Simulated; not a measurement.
# Y2Pd, r2SCAN: a self-consistent calculation at fixed positions

Program: an electronic-structure code (development build), plane waves with its own PAW datasets. The cell is a known structure type with other elements put in, then strained and with its atoms displaced. It was generated, and needn't be a real material.

## Input

Lengths are in Å, energies in eV and positions fractional. Keys for the starting density, mixing and convergence are left out.

```yaml
crystal:
  lattice:
    - [-0.018689, 3.737565, -0.215826]
    - [3.755246, -0.018689, 0.109831]
    - [1.687498, 2.214683, -5.952512]
  atoms:
    - { symbol: "Y", position: [0.276538, 0.460526, 0.312866] }
    - { symbol: "Y", position: [0.642102, 0.681104, 0.694687] }
    - { symbol: Pd, position: [0.964716, 0.986433, 0.986548] }
kpoints:
  mp_grid: { grid: [5, 5, 3], shift: [0.5, 0.5, 0.5] }
magnetization:
  spin_polarized: false
scf:
  occupations: { method: gaussian, width: 0.0284 }
  lower_state_search: "off"
hamiltonian:
  pseudopotentials: { kind: paw }
  xc: r2scan
basis:
  ecutwfc: 500
```

## Result

- Free energy: -14705.8582 eV per cell, -4901.9527 eV per atom (its zero depends on the PAW datasets)
- Energy extrapolated to zero smearing: -14705.8567 eV per cell
- Valence electrons: 40
- k-points at the start of the run: 38
- Spin: not polarised

Electrons near each atom are the smooth valence density's integral over a sphere (radii in Å: Y 1.40, Pd 1.40). The spheres may overlap, only waves up to 11 Å⁻¹ are summed, and the values aren't ionic charges.

| Atom | Electrons |
|---|---|
| Y 1 | 8.82 |
| Y 2 | 8.84 |
| Pd 3 | 17.19 |

Long-wave Fourier components of the smooth valence density, as its integral over the cell times exp(-iG·r), in electrons:

| h k l | d, Å | Re | Im |
|---|---|---|---|
| 0 0 1 | 5.862 | 9.61 | 1.51 |
| 1 0 1 | 3.670 | 4.18 | 2.01 |
| 0 1 0 | 3.635 | 4.59 | 5.36 |
| 0 1 1 | 3.512 | 9.43 | 4.00 |
| 1 0 0 | 3.430 | 7.83 | 1.60 |
| 0 0 2 | 2.931 | 3.82 | 2.30 |
| 1 0 2 | 2.866 | 19.2 | 6.13 |
| 0 1 -1 | 2.789 | 18.5 | -3.35 |
| 1 -1 0 | 2.646 | 16.4 | 6.55 |
| 1 1 1 | 2.634 | 18.1 | 2.12 |
| 0 1 2 | 2.629 | 17.8 | -1.55 |
| 1 0 -1 | 2.549 | 18.1 | 3.71 |
| 1 -1 1 | 2.534 | 10.3 | 2.63 |
| 1 1 2 | 2.441 | 4.96 | 5.23 |

This state isn't known to be the ground state.
